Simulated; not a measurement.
# Ca2Cl2F2, r2SCAN: a self-consistent calculation at fixed positions

Program: an electronic-structure code (development build), plane waves with its own PAW datasets. The cell matches entry 9011173 of the Crystallography Open Database, at 0.989 times its volume per atom.

## Input

Lengths are in Å, energies in eV and positions fractional. Keys for the starting density, mixing and convergence are left out.

```yaml
crystal:
  lattice:
    - [3.879591, 0.0, 0.0]
    - [0.0, 3.879591, 0.0]
    - [0.0, 0.0, 6.792771]
  atoms:
    - { symbol: Ca, position: [0.25, 0.25, 0.1962] }
    - { symbol: Ca, position: [0.75, 0.75, 0.8038] }
    - { symbol: Cl, position: [0.25, 0.25, 0.6432] }
    - { symbol: Cl, position: [0.75, 0.75, 0.3568] }
    - { symbol: F, position: [0.75, 0.25, 0.0] }
    - { symbol: F, position: [0.25, 0.75, 0.0] }
kpoints:
  mp_grid: { grid: [5, 5, 3], shift: [0.0, 0.0, 0.5] }
magnetization:
  spin_polarized: false
scf:
  occupations: { method: fermi_dirac }
  lower_state_search: "off"
hamiltonian:
  pseudopotentials: { kind: paw }
  xc: r2scan
basis:
  ecutwfc: 500
```

## Result

- Free energy: -7445.2119 eV per cell, -1240.8687 eV per atom (its zero depends on the PAW datasets)
- Energy extrapolated to zero smearing: -7445.2119 eV per cell
- Valence electrons: 48
- k-points at the start of the run: 12
- Spin: not polarised

Electrons near each atom are the smooth valence density's integral over a sphere (radii in Å: Ca 1.40, Cl 1.28, F 0.96). The spheres may overlap, only waves up to 11 Å⁻¹ are summed, and the values aren't ionic charges.

| Atom | Electrons |
|---|---|
| Ca 1 | 8.40 |
| Ca 2 | 8.40 |
| Cl 3 | 6.29 |
| Cl 4 | 6.29 |
| F 5 | 6.77 |
| F 6 | 6.77 |

Long-wave Fourier components of the smooth valence density, as its integral over the cell times exp(-iG·r), in electrons:

| h k l | d, Å | Re | Im |
|---|---|---|---|
| 0 0 1 | 6.793 | 11.5 | 0.00 |
| 0 0 2 | 3.396 | 0.29 | 0.00 |
| 0 1 1 | 3.369 | -5.04 | 0.00 |
| 0 1 -1 | 3.369 | 5.04 | 0.00 |
| 1 0 1 | 3.369 | -5.04 | 0.00 |
| 1 0 -1 | 3.369 | 5.04 | 0.00 |
| 1 1 0 | 2.743 | -5.99 | 0.00 |
| 1 -1 0 | 2.743 | 5.99 | 0.00 |
| 0 1 2 | 2.555 | -11.3 | 0.00 |
| 0 1 -2 | 2.555 | 11.3 | 0.00 |
| 1 0 2 | 2.555 | -11.3 | 0.00 |
| 1 0 -2 | 2.555 | 11.3 | 0.00 |
| 1 1 1 | 2.544 | 10.1 | 0.00 |
| 1 1 -1 | 2.544 | 10.1 | 0.00 |

This state isn't known to be the ground state.
